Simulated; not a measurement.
# Rb3I6Tl, LDA: a self-consistent calculation at fixed positions

Program: an electronic-structure code (development build), plane waves with its own PAW datasets. The cell is a known structure type with other elements put in, at an estimated volume. It was generated, and needn't be a real material.

## Input

Lengths are in Å, energies in eV and positions fractional. Keys for the starting density, mixing and convergence are left out.

```yaml
crystal:
  lattice:
    - [0.0, 8.132288, 0.0]
    - [8.132288, 0.0, 0.0]
    - [4.066144, 4.066144, -5.871936]
  atoms:
    - { symbol: Rb, position: [0.5, 0.5, 0.0] }
    - { symbol: I, position: [0.21, 0.21, 0.58] }
    - { symbol: I, position: [0.79, 0.79, 0.42] }
    - { symbol: Rb, position: [0.75, 0.25, 0.5] }
    - { symbol: Rb, position: [0.25, 0.75, 0.5] }
    - { symbol: I, position: [0.0, 0.29, 0.0] }
    - { symbol: I, position: [0.29, 0.0, 0.0] }
    - { symbol: I, position: [0.0, 0.71, 0.0] }
    - { symbol: I, position: [0.71, 0.0, 0.0] }
    - { symbol: Tl, position: [0.0, 0.0, 0.0] }
kpoints:
  mp_grid: { grid: [3, 3, 3], shift: [0.0, 0.0, 0.0] }
magnetization:
  spin_polarized: false
scf:
  occupations: { method: fermi_dirac }
  lower_state_search: "off"
hamiltonian:
  pseudopotentials: { kind: paw }
  xc: lda
basis:
  ecutwfc: 420
```

## Result

- Free energy: -64791.6217 eV per cell, -6479.1622 eV per atom (its zero depends on the PAW datasets)
- Energy extrapolated to zero smearing: -64791.6208 eV per cell
- Valence electrons: 142
- k-points at the start of the run: 6
- Spin: not polarised

Electrons near each atom are the smooth valence density's integral over a sphere (radii in Å: Rb 1.40, I 1.40, Tl 1.40). The spheres may overlap, only waves up to 11 Å⁻¹ are summed, and the values aren't ionic charges.

| Atom | Electrons |
|---|---|
| Rb 1 | 7.44 |
| I 2 | 15.35 |
| I 3 | 15.35 |
| Rb 4 | 7.47 |
| Rb 5 | 7.47 |
| I 6 | 15.45 |
| I 7 | 15.45 |
| I 8 | 15.45 |
| I 9 | 15.45 |
| Tl 10 | 12.72 |

Long-wave Fourier components of the smooth valence density, as its integral over the cell times exp(-iG·r), in electrons:

| h k l | d, Å | Re | Im |
|---|---|---|---|
| 0 1 0 | 6.686 | 34.0 | 0.00 |
| 0 1 1 | 6.686 | 34.0 | 0.00 |
| 1 0 0 | 6.686 | 34.0 | 0.00 |
| 1 0 1 | 6.686 | 34.0 | 0.00 |
| 0 0 1 | 5.872 | 36.4 | 0.00 |
| 1 1 1 | 5.750 | 18.1 | 0.00 |
| 1 -1 0 | 5.750 | 18.1 | 0.00 |
| 1 1 0 | 4.108 | -8.97 | 0.00 |
| 1 1 2 | 4.108 | -8.97 | 0.00 |
| 1 -1 1 | 4.108 | -8.97 | 0.00 |
| 1 -1 -1 | 4.108 | -8.97 | 0.00 |
| 0 2 1 | 4.066 | 54.1 | 0.00 |
| 2 0 1 | 4.066 | 54.1 | 0.00 |
| 0 1 2 | 3.527 | 4.55 | 0.00 |

This state isn't known to be the ground state.
